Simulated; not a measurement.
# Ge2BaAl2, PBEsol with spin-orbit coupling: a self-consistent calculation at fixed positions

Program: an electronic-structure code (development build), plane waves with its own PAW datasets. The cell matches entry 1532740 of the Crystallography Open Database, at 0.987 times its volume per atom.

## Input

Lengths are in Å, energies in eV and positions fractional. Keys for the starting density, mixing and convergence are left out.

```yaml
crystal:
  lattice:
    - [0.0, 4.16722, 0.0]
    - [4.16722, 0.0, 0.0]
    - [2.08361, 2.08361, -6.697973]
  atoms:
    - { symbol: Ge, position: [0.36237, 0.36237, 0.27526] }
    - { symbol: Ge, position: [0.63763, 0.63763, 0.72474] }
    - { symbol: Ba, position: [0.0, 0.0, 0.0] }
    - { symbol: Al, position: [0.75, 0.25, 0.5] }
    - { symbol: Al, position: [0.25, 0.75, 0.5] }
kpoints:
  mp_grid: { grid: [5, 5, 3], shift: [0.0, 0.0, 0.5] }
magnetization:
  noncollinear: true
  spin_orbit: true
scf:
  occupations: { method: fermi_dirac, width: 0.0663 }
hamiltonian:
  pseudopotentials: { kind: paw_fr }
  xc: pbesol
basis:
  ecutwfc: 420
```

## Result

- Free energy: -15425.7143 eV per cell, -3085.1429 eV per atom (its zero depends on the PAW datasets)
- Energy extrapolated to zero smearing: -15425.7042 eV per cell
- Valence electrons: 44
- k-points at the start of the run: 24
- Spin: spinor wavefunctions, with every site's spin moment under 0.01 μB

Electrons near each atom are the smooth valence density's integral over a sphere (radii in Å: Ge 1.40, Ba 1.40, Al 1.40). The spheres may overlap, only waves up to 11 Å⁻¹ are summed, and the values aren't ionic charges.

| Atom | Electrons |
|---|---|
| Ge 1 | 13.14 |
| Ge 2 | 13.14 |
| Ba 3 | 7.34 |
| Al 4 | 2.23 |
| Al 5 | 2.23 |

Long-wave Fourier components of the smooth valence density, as its integral over the cell times exp(-iG·r), in electrons:

| h k l | d, Å | Re | Im |
|---|---|---|---|
| 0 0 1 | 6.698 | -0.67 | 0.00 |
| 0 1 0 | 3.979 | -9.40 | 0.00 |
| 0 1 1 | 3.979 | -9.40 | 0.00 |
| 1 0 0 | 3.979 | -9.40 | 0.00 |
| 1 0 1 | 3.979 | -9.40 | 0.00 |
| 0 0 2 | 3.349 | -14.1 | 0.00 |
| 0 1 2 | 3.047 | 20.2 | 0.00 |
| 0 1 -1 | 3.047 | 20.2 | 0.00 |
| 1 0 2 | 3.047 | 20.2 | 0.00 |
| 1 0 -1 | 3.047 | 20.2 | 0.00 |
| 1 1 1 | 2.947 | 21.6 | 0.00 |
| 1 -1 0 | 2.947 | 21.6 | 0.00 |
| 1 1 0 | 2.697 | 0.39 | 0.00 |
| 1 1 2 | 2.697 | 0.38 | 0.00 |

This state isn't known to be the ground state.
